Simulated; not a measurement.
# KAuF3, HSE06: a self-consistent calculation at fixed positions

Program: an electronic-structure code (development build), plane waves with its own PAW datasets. The cell is a known structure type with other elements put in, at an estimated volume. It was generated, and needn't be a real material.

## Input

Lengths are in Å, energies in eV and positions fractional. Keys for the starting density, mixing and convergence are left out.

```yaml
crystal:
  lattice:
    - [4.33447, 0.0, 0.0]
    - [0.0, 4.33447, 0.0]
    - [0.0, 0.0, 4.33447]
  atoms:
    - { symbol: K, position: [0.0, 0.0, 0.0] }
    - { symbol: Au, position: [0.5, 0.5, 0.5] }
    - { symbol: F, position: [0.0, 0.5, 0.5] }
    - { symbol: F, position: [0.5, 0.0, 0.5] }
    - { symbol: F, position: [0.5, 0.5, 0.0] }
kpoints:
  mp_grid: { grid: [3, 3, 3], shift: [0, 0, 0] }
magnetization:
  spin_polarized: false
scf:
  occupations: { method: fermi_dirac }
hamiltonian:
  pseudopotentials: { kind: paw }
  xc: hse06
basis:
  ecutwfc: 420
```

## Result

The hybrid ran on the mesh above. Its free energy and density were then corrected to a 4×4×4 mesh, by adding the change that a PBE run showed between the two meshes.

- Free energy: -17114.2241 eV per cell, -3422.8448 eV per atom (its zero depends on the PAW datasets)
- Valence electrons: 49
- k-points at the start of the run: 4
- Spin: not polarised

Electrons near each atom are the smooth valence density's integral over a sphere (radii in Å: K 1.40, Au 1.40, F 0.96). The spheres may overlap, only waves up to 11 Å⁻¹ are summed, and the values aren't ionic charges.

| Atom | Electrons |
|---|---|
| K 1 | 7.78 |
| Au 2 | 17.80 |
| F 3 | 6.72 |
| F 4 | 6.72 |
| F 5 | 6.72 |

Long-wave Fourier components of the smooth valence density, as its integral over the cell times exp(-iG·r), in electrons:

| h k l | d, Å | Re | Im |
|---|---|---|---|
| 0 0 1 | 4.335 | -14.6 | 0.00 |
| 0 1 0 | 4.335 | -14.6 | 0.00 |
| 1 0 0 | 4.335 | -14.6 | 0.00 |
| 0 1 1 | 3.065 | 11.5 | 0.00 |
| 0 1 -1 | 3.065 | 11.5 | 0.00 |
| 1 0 1 | 3.065 | 11.5 | 0.00 |
| 1 0 -1 | 3.065 | 11.5 | 0.00 |
| 1 1 0 | 3.065 | 11.5 | 0.00 |
| 1 -1 0 | 3.065 | 11.5 | 0.00 |
| 1 1 1 | 2.502 | 9.09 | 0.00 |
| 1 1 -1 | 2.502 | 9.09 | 0.00 |
| 1 -1 1 | 2.502 | 9.09 | 0.00 |
| 1 -1 -1 | 2.502 | 9.09 | 0.00 |
| 0 0 2 | 2.167 | 24.5 | 0.00 |

This state isn't known to be the ground state.
